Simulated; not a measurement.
# RhFe, a composed functional +U: a self-consistent calculation at fixed positions

Program: an electronic-structure code (development build), plane waves with its own PAW datasets. The cell matches entry 1541194 of the Crystallography Open Database, at 1.001 times its volume per atom.

## Input

Lengths are in Å, energies in eV and positions fractional. Keys for the starting density, mixing and convergence are left out.

```yaml
crystal:
  lattice:
    - [2.994112, 0.0, 0.0]
    - [0.0, 2.994112, 0.0]
    - [0.0, 0.0, 2.994112]
  atoms:
    - { symbol: Rh, position: [0.5, 0.5, 0.5] }
    - { symbol: Fe, position: [0.0, 0.0, 0.0] }
kpoints:
  mp_grid: { grid: [6, 6, 6], shift: [0.5, 0.5, 0.5] }
magnetization:
  spin_polarized: false
scf:
  occupations: { method: gaussian, width: 0.2961 }
  lower_state_search: "off"
hamiltonian:
  pseudopotentials: { kind: paw }
  xc:
    exchange: { pbe: { weight: 1.0, kappa: 1.037, mu: 0.2619 } }
    correlation: pbesol
  hubbard:
    projectors: all-electron-ortho-atomic
    sites:
      - { species: Fe, l: d, u: 3.77, j: 0.63 }
      - { species: Rh, l: d, u: 4.45, j: 0.5 }
basis:
  ecutwfc: 420
```

## Result

- Free energy: -10942.3659 eV per cell, -5471.1830 eV per atom (its zero depends on the PAW datasets)
- Energy extrapolated to zero smearing: -10942.2117 eV per cell
- Valence electrons: 33
- k-points at the start of the run: 10
- Spin: not polarised

Electrons near each atom are the smooth valence density's integral over a sphere (radii in Å: Rh 1.40, Fe 1.40). The spheres may overlap, only waves up to 11 Å⁻¹ are summed, and the values aren't ionic charges.

| Atom | Electrons |
|---|---|
| Rh 1 | 16.42 |
| Fe 2 | 15.74 |

Eigenvalues of the Hubbard occupation matrices (for one spin):

- Rh 1 4d: 0.83 0.83 0.83 0.86 0.86
- Fe 2 3d: 0.67 0.67 0.67 0.70 0.70

Long-wave Fourier components of the smooth valence density, as its integral over the cell times exp(-iG·r), in electrons:

| h k l | d, Å | Re | Im |
|---|---|---|---|
| 0 0 1 | 2.994 | 0.69 | 0.00 |
| 0 1 0 | 2.994 | 0.69 | 0.00 |
| 1 0 0 | 2.994 | 0.69 | 0.00 |
| 0 1 1 | 2.117 | 16.1 | 0.00 |
| 0 1 -1 | 2.117 | 16.1 | 0.00 |
| 1 0 1 | 2.117 | 16.1 | 0.00 |
| 1 0 -1 | 2.117 | 16.1 | 0.00 |
| 1 1 0 | 2.117 | 16.1 | 0.00 |
| 1 -1 0 | 2.117 | 16.1 | 0.00 |
| 1 1 1 | 1.729 | 2.01 | 0.00 |
| 1 1 -1 | 1.729 | 2.01 | 0.00 |
| 1 -1 1 | 1.729 | 2.01 | 0.00 |
| 1 -1 -1 | 1.729 | 2.01 | 0.00 |
| 0 0 2 | 1.497 | 9.74 | 0.00 |

A later search on this cell and these settings reached a lower state, so the state above isn't the ground state.
